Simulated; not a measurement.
# Y2As4Ru2, PBE: a self-consistent calculation at fixed positions

Program: an electronic-structure code (development build), plane waves with its own PAW datasets. The cell is a known structure type with other elements put in, then strained and with its atoms displaced. It was generated, and needn't be a real material.

## Input

Lengths are in Å, energies in eV and positions fractional. Keys for the starting density, mixing and convergence are left out.

```yaml
crystal:
  lattice:
    - [3.848415, 0.121184, -0.143671]
    - [0.121184, 3.900123, 0.05465]
    - [-0.365127, 0.138888, 10.011199]
  atoms:
    - { symbol: "Y", position: [0.247683, 0.257086, 0.244493] }
    - { symbol: "Y", position: [0.748805, 0.754837, 0.760828] }
    - { symbol: As, position: [0.740638, 0.244331, 0.996995] }
    - { symbol: As, position: [0.239488, 0.74628, 0.002946] }
    - { symbol: As, position: [0.759894, 0.749255, 0.338987] }
    - { symbol: As, position: [0.251703, 0.237947, 0.659878] }
    - { symbol: Ru, position: [0.735902, 0.245888, 0.492348] }
    - { symbol: Ru, position: [0.23921, 0.749788, 0.499862] }
kpoints:
  mp_grid: { grid: [5, 5, 2], shift: [0.5, 0.5, 0.5] }
magnetization:
  spin_polarized: false
scf:
  occupations: { method: fermi_dirac }
  lower_state_search: "off"
hamiltonian:
  pseudopotentials: { kind: paw }
  xc: pbe
basis:
  ecutwfc: 420
```

## Result

- Free energy: -38884.7980 eV per cell, -4860.5997 eV per atom (its zero depends on the PAW datasets)
- Energy extrapolated to zero smearing: -38884.7019 eV per cell
- Valence electrons: 114
- k-points at the start of the run: 25
- Spin: not polarised

Electrons near each atom are the smooth valence density's integral over a sphere (radii in Å: Y 1.40, As 1.40, Ru 1.40). The spheres may overlap, only waves up to 11 Å⁻¹ are summed, and the values aren't ionic charges.

| Atom | Electrons |
|---|---|
| Y 1 | 8.97 |
| Y 2 | 8.96 |
| As 3 | 14.04 |
| As 4 | 14.05 |
| As 5 | 14.58 |
| As 6 | 14.46 |
| Ru 7 | 15.41 |
| Ru 8 | 15.42 |

Long-wave Fourier components of the smooth valence density, as its integral over the cell times exp(-iG·r), in electrons:

| h k l | d, Å | Re | Im |
|---|---|---|---|
| 0 0 1 | 9.987 | -16.0 | -0.81 |
| 0 0 2 | 4.994 | 24.8 | 1.78 |
| 0 1 0 | 3.893 | 1.17 | 0.04 |
| 1 0 0 | 3.835 | 0.48 | -0.04 |
| 1 0 -1 | 3.673 | -6.31 | 1.15 |
| 0 1 1 | 3.666 | 5.54 | 1.53 |
| 0 1 -1 | 3.589 | -6.73 | -0.99 |
| 1 0 1 | 3.493 | 6.44 | -0.47 |
| 0 0 3 | 3.329 | 19.8 | -1.24 |
| 1 0 -2 | 3.158 | 21.2 | -0.68 |
| 0 1 2 | 3.118 | -17.8 | -0.72 |
| 0 1 -2 | 3.025 | 17.6 | 0.60 |
| 1 0 2 | 2.937 | -20.8 | 0.38 |
| 1 1 0 | 2.824 | 8.36 | 3.66 |

This state isn't known to be the ground state.
